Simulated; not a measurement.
# CsHgBr3, PBE: a self-consistent calculation at fixed positions

Program: an electronic-structure code (development build), plane waves with its own PAW datasets. The cell is strained, with displaced atoms. It was generated, and needn't be a real material.

## Input

Lengths are in Å, energies in eV and positions fractional. Keys for the starting density, mixing and convergence are left out.

```yaml
crystal:
  lattice:
    - [5.779914, -0.134681, -0.011072]
    - [-0.134681, 5.893434, 0.055873]
    - [-0.011072, 0.055873, 5.901731]
  atoms:
    - { symbol: Cs, position: [0.012006, 0.000977, 0.990039] }
    - { symbol: Hg, position: [0.494623, 0.499944, 0.479351] }
    - { symbol: Br, position: [0.997154, 0.487068, 0.511515] }
    - { symbol: Br, position: [0.485092, 0.991527, 0.518981] }
    - { symbol: Br, position: [0.46862, 0.503175, 0.974488] }
kpoints:
  mp_grid: { grid: [3, 3, 3], shift: [0.0, 0.5, 0.5] }
magnetization:
  spin_polarized: false
scf:
  occupations: { method: fermi_dirac, width: 0.0264 }
  lower_state_search: "off"
hamiltonian:
  pseudopotentials: { kind: paw }
  xc: pbe
basis:
  ecutwfc: 420
```

## Result

- Free energy: -27838.6013 eV per cell, -5567.7203 eV per atom (its zero depends on the PAW datasets)
- Energy extrapolated to zero smearing: -27838.6013 eV per cell
- Valence electrons: 50
- k-points at the start of the run: 14
- Spin: not polarised

Electrons near each atom are the smooth valence density's integral over a sphere (radii in Å: Cs 1.40, Hg 1.40, Br 1.40). The spheres may overlap, only waves up to 11 Å⁻¹ are summed, and the values aren't ionic charges.

| Atom | Electrons |
|---|---|
| Cs 1 | 6.67 |
| Hg 2 | 18.32 |
| Br 3 | 6.00 |
| Br 4 | 5.99 |
| Br 5 | 6.00 |

Long-wave Fourier components of the smooth valence density, as its integral over the cell times exp(-iG·r), in electrons:

| h k l | d, Å | Re | Im |
|---|---|---|---|
| 0 0 1 | 5.901 | -16.4 | 0.15 |
| 0 1 0 | 5.888 | -16.5 | -0.09 |
| 1 0 0 | 5.775 | -16.3 | -2.59 |
| 1 -1 0 | 4.221 | 15.6 | 1.24 |
| 0 1 1 | 4.208 | 15.6 | 1.98 |
| 1 0 -1 | 4.134 | 15.4 | -1.77 |
| 0 1 -1 | 4.129 | 15.5 | -1.60 |
| 1 0 1 | 4.121 | 15.6 | 0.99 |
| 1 1 0 | 4.031 | 15.4 | -0.18 |
| 1 -1 -1 | 3.459 | 0.83 | 1.63 |
| 1 -1 1 | 3.408 | 0.55 | -1.71 |
| 1 1 1 | 3.345 | 0.40 | -0.95 |
| 1 1 -1 | 3.312 | 0.14 | 2.29 |
| 0 0 2 | 2.950 | 22.8 | 3.39 |

This state isn't known to be the ground state.
